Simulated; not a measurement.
# Cl2O4H4Nd2, PBE: a self-consistent calculation at fixed positions

Program: an electronic-structure code (development build), plane waves with its own PAW datasets. The cell is strained, with displaced atoms. It was generated, and needn't be a real material.

## Input

Lengths are in Å, energies in eV and positions fractional. Keys for the starting density, mixing and convergence are left out.

```yaml
crystal:
  lattice:
    - [6.095732, -0.022042, -0.002333]
    - [-0.013751, 3.806848, -0.003915]
    - [-2.636568, 0.003192, 6.14234]
  atoms:
    - { symbol: Cl, position: [0.248636, 0.734574, 0.43695] }
    - { symbol: Cl, position: [0.769224, 0.247312, 0.564749] }
    - { symbol: O, position: [0.569763, 0.750097, 0.166907] }
    - { symbol: O, position: [0.422967, 0.23345, 0.835194] }
    - { symbol: H, position: [0.702438, 0.737563, 0.307745] }
    - { symbol: H, position: [0.291474, 0.23096, 0.706921] }
    - { symbol: Nd, position: [0.304801, 0.232915, 0.124587] }
    - { symbol: Nd, position: [0.684359, 0.735274, 0.858124] }
    - { symbol: O, position: [0.095992, 0.730388, 0.911681] }
    - { symbol: O, position: [0.89453, 0.264438, 0.084404] }
    - { symbol: H, position: [0.117245, 0.726684, 0.77322] }
    - { symbol: H, position: [0.882597, 0.233704, 0.227323] }
kpoints:
  mp_grid: { grid: [3, 5, 3], shift: [0.5, 0.5, 0.0] }
magnetization:
  spin_polarized: false
scf:
  occupations: { method: fermi_dirac }
  lower_state_search: "off"
hamiltonian:
  pseudopotentials: { kind: paw }
  xc: pbe
basis:
  ecutwfc: 420
```

## Result

- Free energy: -19164.7108 eV per cell, -1597.0592 eV per atom (its zero depends on the PAW datasets)
- Energy extrapolated to zero smearing: -19164.0958 eV per cell
- Valence electrons: 70
- k-points at the start of the run: 23
- Spin: not polarised

Electrons near each atom are the smooth valence density's integral over a sphere (radii in Å: Cl 1.28, O 0.95, H 0.66, Nd 1.40). The spheres may overlap, only waves up to 11 Å⁻¹ are summed, and the values aren't ionic charges.

| Atom | Electrons |
|---|---|
| Cl 1 | 6.27 |
| Cl 2 | 6.26 |
| O 3 | 5.88 |
| O 4 | 5.95 |
| H 5 | 1.05 |
| H 6 | 1.21 |
| Nd 7 | 11.54 |
| Nd 8 | 11.51 |
| O 9 | 5.87 |
| O 10 | 5.85 |
| H 11 | 1.01 |
| H 12 | 0.99 |

Long-wave Fourier components of the smooth valence density, as the integral over the cell of the density times exp(-iG·r), in electrons:

| h k l | d, Å | Re | Im |
|---|---|---|---|
| 0 0 1 | 6.141 | 19.2 | 0.96 |
| 1 0 0 | 5.601 | -7.51 | -0.27 |
| 1 0 -1 | 5.312 | 5.96 | -0.65 |
| 0 1 0 | 3.807 | -0.81 | 0.00 |
| 1 0 1 | 3.506 | -7.20 | -0.68 |
| 1 0 -2 | 3.296 | 7.57 | -0.71 |
| 0 1 -1 | 3.239 | 4.03 | -0.17 |
| 0 1 1 | 3.233 | -4.42 | -1.31 |
| 1 -1 0 | 3.159 | 3.05 | -0.17 |
| 1 1 0 | 3.138 | -5.54 | -1.88 |
| 1 -1 -1 | 3.102 | 3.20 | -1.98 |
| 1 1 -1 | 3.087 | -4.93 | -0.15 |
| 0 0 2 | 3.071 | 1.64 | 0.02 |
| 2 0 -1 | 3.041 | 0.33 | -0.49 |

This state isn't known to be the ground state. Spin polarisation was switched off, and a magnetic state may lie much lower.
